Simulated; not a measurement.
# CN2H4, a composed functional: a self-consistent calculation at fixed positions

Program: an electronic-structure code (development build), plane waves with its own PAW datasets. The system is an isolated atom, molecule or cluster in a periodic box.

## Input

Lengths are in Å, energies in eV and positions fractional. Keys for the starting density, mixing and convergence are left out.

```yaml
crystal:
  lattice:
    - [10.725648, 0.0, 0.0]
    - [0.0, 10.031911, 0.0]
    - [0.0, 0.0, 10.391169]
  atoms:
    - { symbol: C, position: [0.437725653, 0.483135254, 0.448356746] }
    - { symbol: "N", position: [0.567708948, 0.53037122, 0.435401818] }
    - { symbol: "N", position: [0.62470256, 0.584554615, 0.525436925] }
    - { symbol: H, position: [0.42615253, 0.401250388, 0.387377799] }
    - { symbol: H, position: [0.416952854, 0.45534634, 0.541621086] }
    - { symbol: H, position: [0.37529744, 0.567390309, 0.425378941] }
    - { symbol: H, position: [0.571775951, 0.598749612, 0.612622201] }
kpoints:
  mp_grid: { grid: [1, 1, 1], shift: [0.0, 0.0, 0.0] }
magnetization:
  spin_polarized: false
scf:
  occupations: { method: fermi_dirac }
  lower_state_search: "off"
hamiltonian:
  pseudopotentials: { kind: paw }
  xc: { exchange: r2scan, correlation: pbe }
basis:
  ecutwfc: 500
```

## Result

- Free energy: -1084.2706 eV per cell, -154.8958 eV per atom (its zero depends on the PAW datasets)
- Energy extrapolated to zero smearing: -1084.2706 eV per cell
- Valence electrons: 18
- k-points at the start of the run: 1
- Spin: not polarised

Electrons near each atom are the smooth valence density's integral over a sphere (radii in Å: C 1.06, N 1.02, H 0.66). The spheres may overlap, only waves up to 11 Å⁻¹ are summed, and the values aren't ionic charges.

| Atom | Electrons |
|---|---|
| C 1 | 4.80 |
| N 2 | 5.49 |
| N 3 | 5.45 |
| H 4 | 0.94 |
| H 5 | 0.96 |
| H 6 | 0.86 |
| H 7 | 0.89 |

Long-wave Fourier components of the smooth valence density, as its integral over the cell times exp(-iG·r), in electrons:

| h k l | d, Å | Re | Im |
|---|---|---|---|
| 1 0 0 | 10.726 | -14.5 | 3.02 |
| 0 0 1 | 10.391 | -16.1 | -2.65 |
| 0 1 0 | 10.032 | -16.0 | 3.13 |
| 1 0 1 | 7.463 | 12.1 | -0.43 |
| 1 0 -1 | 7.463 | 13.7 | -5.25 |
| 1 1 0 | 7.327 | 10.4 | -4.60 |
| 1 -1 0 | 7.327 | 15.6 | -0.30 |
| 0 1 1 | 7.217 | 13.8 | -0.33 |
| 0 1 -1 | 7.217 | 14.9 | -5.48 |
| 1 1 1 | 5.988 | -8.16 | 1.77 |
| 1 1 -1 | 5.988 | -10.3 | 6.82 |
| 1 -1 1 | 5.988 | -13.7 | -1.82 |
| 1 -1 -1 | 5.988 | -14.1 | 2.45 |
| 2 0 0 | 5.363 | 6.52 | -3.76 |

This state isn't known to be the ground state.
